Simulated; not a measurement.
# Fe2Cr4O8, a composed functional: a self-consistent calculation at fixed positions

Program: an electronic-structure code (development build), plane waves with its own PAW datasets. The cell is strained, with displaced atoms. It was generated, and needn't be a real material.

## Input

Lengths are in Å, energies in eV and positions fractional. Keys for the starting density, mixing and convergence are left out.

```yaml
crystal:
  lattice:
    - [2.874941, -0.075697, 0.034603]
    - [1.562398, -4.822248, 0.059978]
    - [-0.117005, 0.087436, -9.776279]
  atoms:
    - { symbol: Fe, position: [0.142646, 0.780617, 0.744453] }
    - { symbol: Fe, position: [0.878302, 0.207615, 0.25059] }
    - { symbol: Cr, position: [0.403443, 0.265425, 0.929178] }
    - { symbol: Cr, position: [0.64106, 0.713789, 0.425851] }
    - { symbol: Cr, position: [0.618815, 0.734013, 0.068657] }
    - { symbol: Cr, position: [0.372531, 0.272541, 0.569931] }
    - { symbol: O, position: [0.980146, 0.988457, 0.991097] }
    - { symbol: O, position: [0.011827, 0.032112, 0.496692] }
    - { symbol: O, position: [0.441258, 0.056639, 0.75104] }
    - { symbol: O, position: [0.500977, 0.934434, 0.258967] }
    - { symbol: O, position: [0.313412, 0.465342, 0.376669] }
    - { symbol: O, position: [0.735621, 0.520876, 0.886295] }
    - { symbol: O, position: [0.730328, 0.537715, 0.611185] }
    - { symbol: O, position: [0.259676, 0.453894, 0.088943] }
kpoints:
  mp_grid: { grid: [7, 4, 2], shift: [0.5, 0.0, 0.5] }
magnetization:
  spin_polarized: false
scf:
  occupations: { method: fermi_dirac }
  lower_state_search: "off"
hamiltonian:
  pseudopotentials: { kind: paw }
  xc:
    exchange: { pbe: { weight: 1.0, kappa: 1.249, mu: 0.1645 } }
    correlation: pbe
basis:
  ecutwfc: 420
```

## Result

- Free energy: -26874.2980 eV per cell, -1919.5927 eV per atom (its zero depends on the PAW datasets)
- Energy extrapolated to zero smearing: -26873.8309 eV per cell
- Valence electrons: 136
- k-points at the start of the run: 28
- Spin: not polarised

Electrons near each atom are the smooth valence density's integral over a sphere (radii in Å: Fe 1.40, Cr 1.40, O 0.95). The spheres may overlap, only waves up to 11 Å⁻¹ are summed, and the values aren't ionic charges.

| Atom | Electrons |
|---|---|
| Fe 1 | 15.74 |
| Fe 2 | 15.75 |
| Cr 3 | 14.67 |
| Cr 4 | 14.13 |
| Cr 5 | 14.00 |
| Cr 6 | 14.13 |
| O 7 | 5.70 |
| O 8 | 5.68 |
| O 9 | 5.69 |
| O 10 | 5.70 |
| O 11 | 5.71 |
| O 12 | 5.70 |
| O 13 | 5.71 |
| O 14 | 5.75 |

Long-wave Fourier components of the smooth valence density, as its integral over the cell times exp(-iG·r), in electrons:

| h k l | d, Å | Re | Im |
|---|---|---|---|
| 0 0 1 | 9.773 | -0.01 | 0.45 |
| 0 0 2 | 4.887 | 5.95 | 1.79 |
| 0 1 0 | 4.779 | -0.63 | -1.08 |
| 0 1 -1 | 4.322 | 6.57 | 1.00 |
| 0 1 1 | 4.265 | -4.99 | -0.26 |
| 0 1 -2 | 3.446 | -13.0 | -1.40 |
| 0 1 2 | 3.388 | -11.2 | -1.92 |
| 0 0 3 | 3.258 | 5.33 | 0.33 |
| 1 1 0 | 2.790 | -2.11 | -2.13 |
| 0 1 -3 | 2.713 | -48.9 | 1.34 |
| 1 0 0 | 2.711 | -13.0 | -0.47 |
| 1 1 -1 | 2.703 | 13.7 | 2.76 |
| 0 1 3 | 2.671 | 46.2 | 4.90 |
| 1 1 1 | 2.664 | -14.0 | 3.04 |

This state isn't known to be the ground state.
